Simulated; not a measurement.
# Cu2CaS2, a composed functional: a self-consistent calculation at fixed positions

Program: an electronic-structure code (development build), plane waves with its own PAW datasets. The cell is strained, with displaced atoms. It was generated, and needn't be a real material.

## Input

Lengths are in Å, energies in eV and positions fractional. Keys for the starting density, mixing and convergence are left out.

```yaml
crystal:
  lattice:
    - [1.817817, 3.287248, -0.058279]
    - [-2.047822, 3.420042, -0.006305]
    - [-0.086046, -0.061733, 6.903742]
  atoms:
    - { symbol: Cu, position: [0.338769, 0.333734, 0.372603], spin: 1.0 }
    - { symbol: Cu, position: [0.69754, 0.691043, 0.647889], spin: 1.0 }
    - { symbol: Ca, position: [0.957246, 0.008243, 0.970436] }
    - { symbol: S, position: [0.280515, 0.30751, 0.734535] }
    - { symbol: S, position: [0.6905, 0.718076, 0.27919] }
kpoints:
  mp_grid: { grid: [3, 3, 2], shift: [0, 0, 0] }
magnetization:
  spin_polarized: true
scf:
  occupations: { method: fermi_dirac, width: 0.1361 }
hamiltonian:
  pseudopotentials: { kind: paw }
  xc: { preset: r2scan0, exx: 0.283 }
basis:
  ecutwfc: 500
```

## Result

The hybrid ran on the mesh above. Its free energy and density were then corrected to a 6×5×3 mesh, by adding the change that an r2SCAN run showed between the two meshes.

- Free energy: -16895.2119 eV per cell, -3379.0424 eV per atom (its zero depends on the PAW datasets)
- Valence electrons: 60
- k-points at the start of the run: 10
- Spin: collinear, with every site's spin moment under 0.01 μB

Electrons near each atom are the smooth valence density's integral over a sphere (radii in Å: Cu 1.40, Ca 1.40, S 1.32). The spheres may overlap, only waves up to 11 Å⁻¹ are summed, and the values aren't ionic charges.

| Atom | Electrons |
|---|---|
| Cu 1 | 18.73 |
| Cu 2 | 18.94 |
| Ca 3 | 8.43 |
| S 4 | 5.77 |
| S 5 | 5.53 |

Long-wave Fourier components of the smooth valence density, as its integral over the cell times exp(-iG·r), in electrons:

| h k l | d, Å | Re | Im |
|---|---|---|---|
| 0 0 1 | 6.901 | -16.2 | 3.07 |
| 0 0 2 | 3.450 | -5.53 | 3.53 |
| 0 1 0 | 3.447 | -8.96 | 0.83 |
| 1 1 0 | 3.347 | -18.3 | 4.96 |
| 1 0 0 | 3.247 | -8.80 | 2.89 |
| 0 1 1 | 3.101 | -0.67 | 1.80 |
| 0 1 -1 | 3.067 | 29.0 | -1.51 |
| 1 1 -1 | 3.035 | 3.66 | 1.07 |
| 1 1 1 | 2.988 | 31.2 | -5.17 |
| 1 0 -1 | 2.975 | 28.9 | -1.59 |
| 1 0 1 | 2.902 | -1.89 | 4.75 |
| 0 1 2 | 2.455 | 29.4 | -3.72 |
| 1 1 -2 | 2.427 | 29.5 | -1.93 |
| 0 1 -2 | 2.422 | -15.7 | -2.97 |

This state isn't known to be the ground state.
